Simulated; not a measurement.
# I2Br4Cs2Pd, PBE: a self-consistent calculation at fixed positions

Program: an electronic-structure code (development build), plane waves with its own PAW datasets. The cell is a known structure type with other elements put in, at an estimated volume. It was generated, and needn't be a real material.

## Input

Lengths are in Å, energies in eV and positions fractional. Keys for the starting density, mixing and convergence are left out.

```yaml
crystal:
  lattice:
    - [-4.231469, 4.231469, 4.67012]
    - [4.231469, -4.231469, 4.67012]
    - [4.231469, 4.231469, -4.67012]
  atoms:
    - { symbol: I, position: [0.34743, 0.34743, 0.0] }
    - { symbol: I, position: [0.65257, 0.65257, 0.0] }
    - { symbol: Br, position: [0.1997, 0.1997, 0.3994] }
    - { symbol: Br, position: [0.1997, 0.8003, 0.0] }
    - { symbol: Br, position: [0.8003, 0.8003, 0.6006] }
    - { symbol: Br, position: [0.8003, 0.1997, 0.0] }
    - { symbol: Cs, position: [0.75, 0.25, 0.5] }
    - { symbol: Cs, position: [0.25, 0.75, 0.5] }
    - { symbol: Pd, position: [0.0, 0.0, 0.0] }
kpoints:
  mp_grid: { grid: [3, 3, 3], shift: [0.5, 0.5, 0.5] }
magnetization:
  spin_polarized: false
scf:
  occupations: { method: fermi_dirac }
  lower_state_search: "off"
hamiltonian:
  pseudopotentials: { kind: paw }
  xc: pbe
basis:
  ecutwfc: 420
```

## Result

- Free energy: -44481.4202 eV per cell, -4942.3800 eV per atom (its zero depends on the PAW datasets)
- Energy extrapolated to zero smearing: -44481.4147 eV per cell
- Valence electrons: 98
- k-points at the start of the run: 6
- Spin: not polarised

Electrons near each atom are the smooth valence density's integral over a sphere (radii in Å: I 1.40, Br 1.40, Cs 1.40, Pd 1.40). The spheres may overlap, only waves up to 11 Å⁻¹ are summed, and the values aren't ionic charges.

| Atom | Electrons |
|---|---|
| I 1 | 15.00 |
| I 2 | 15.00 |
| Br 3 | 6.13 |
| Br 4 | 6.13 |
| Br 5 | 6.13 |
| Br 6 | 6.13 |
| Cs 7 | 6.67 |
| Cs 8 | 6.67 |
| Pd 9 | 17.46 |

Long-wave Fourier components of the smooth valence density, as its integral over the cell times exp(-iG·r), in electrons:

| h k l | d, Å | Re | Im |
|---|---|---|---|
| 0 1 0 | 6.271 | 6.22 | 0.00 |
| 0 1 -1 | 6.271 | 6.22 | 0.00 |
| 1 0 0 | 6.271 | 6.22 | 0.00 |
| 1 0 -1 | 6.271 | 6.22 | 0.00 |
| 0 0 1 | 5.984 | 34.2 | 0.00 |
| 1 -1 0 | 5.984 | 34.2 | 0.00 |
| 1 1 -1 | 4.670 | 14.2 | 0.00 |
| 1 -1 1 | 4.231 | 34.8 | 0.00 |
| 1 -1 -1 | 4.231 | 34.8 | 0.00 |
| 0 2 -1 | 3.682 | 15.1 | 0.00 |
| 1 1 0 | 3.682 | 15.1 | 0.00 |
| 1 1 -2 | 3.682 | 15.1 | 0.00 |
| 2 0 -1 | 3.682 | 15.1 | 0.00 |
| 0 1 1 | 3.508 | -3.93 | 0.00 |

This state isn't known to be the ground state.
